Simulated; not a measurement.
# Ge4S4, PBE: a self-consistent calculation at fixed positions

Program: an electronic-structure code (development build), plane waves with its own PAW datasets. The cell is a known structure type with other elements put in, then strained and with its atoms displaced. It was generated, and needn't be a real material.

## Input

Lengths are in Å, energies in eV and positions fractional. Keys for the starting density, mixing and convergence are left out.

```yaml
crystal:
  lattice:
    - [1.792753, 3.095987, 0.023092]
    - [-1.811552, 3.10684, 0.018577]
    - [0.019521, 0.104014, 15.499162]
  atoms:
    - { symbol: Ge, position: [0.337122, 0.281576, 0.166275] }
    - { symbol: Ge, position: [0.619642, 0.660704, 0.674393] }
    - { symbol: Ge, position: [0.374864, 0.251463, 0.327679] }
    - { symbol: Ge, position: [0.748176, 0.671556, 0.830063] }
    - { symbol: S, position: [0.339825, 0.323653, 0.592846] }
    - { symbol: S, position: [0.674887, 0.629099, 0.093634] }
    - { symbol: S, position: [0.370738, 0.340015, 0.890969] }
    - { symbol: S, position: [0.681373, 0.641043, 0.402138] }
kpoints:
  mp_grid: { grid: [6, 6, 2], shift: [0.5, 0.0, 0.0] }
magnetization:
  spin_polarized: false
scf:
  occupations: { method: gaussian, width: 0.1236 }
  lower_state_search: "off"
hamiltonian:
  pseudopotentials: { kind: paw }
  xc: pbe
basis:
  ecutwfc: 420
```

## Result

- Free energy: -20786.6657 eV per cell, -2598.3332 eV per atom (its zero depends on the PAW datasets)
- Energy extrapolated to zero smearing: -20786.6414 eV per cell
- Valence electrons: 80
- k-points at the start of the run: 36
- Spin: not polarised

Electrons near each atom are the smooth valence density's integral over a sphere (radii in Å: Ge 1.40, S 1.32). The spheres may overlap, only waves up to 11 Å⁻¹ are summed, and the values aren't ionic charges.

| Atom | Electrons |
|---|---|
| Ge 1 | 13.05 |
| Ge 2 | 12.92 |
| Ge 3 | 13.05 |
| Ge 4 | 13.25 |
| S 5 | 5.29 |
| S 6 | 5.37 |
| S 7 | 5.50 |
| S 8 | 5.37 |

Long-wave Fourier components of the smooth valence density, as its integral over the cell times exp(-iG·r), in electrons:

| h k l | d, Å | Re | Im |
|---|---|---|---|
| 0 0 1 | 15.498 | 0.53 | 0.54 |
| 0 0 2 | 7.749 | -21.3 | 0.31 |
| 0 0 3 | 5.166 | -1.12 | -1.66 |
| 0 0 4 | 3.874 | -28.7 | -1.79 |
| 0 1 0 | 3.124 | -18.4 | -3.17 |
| 1 0 0 | 3.108 | -25.2 | 1.80 |
| 1 1 0 | 3.101 | -28.8 | -0.74 |
| 0 0 5 | 3.100 | -2.44 | 0.19 |
| 0 1 1 | 3.066 | -27.7 | -6.14 |
| 0 1 -1 | 3.060 | 25.6 | 6.74 |
| 1 0 1 | 3.053 | -18.9 | 4.50 |
| 1 1 1 | 3.049 | 15.9 | 5.24 |
| 1 0 -1 | 3.042 | 25.9 | -2.34 |
| 1 1 -1 | 3.033 | -21.5 | -0.98 |

This state isn't known to be the ground state.
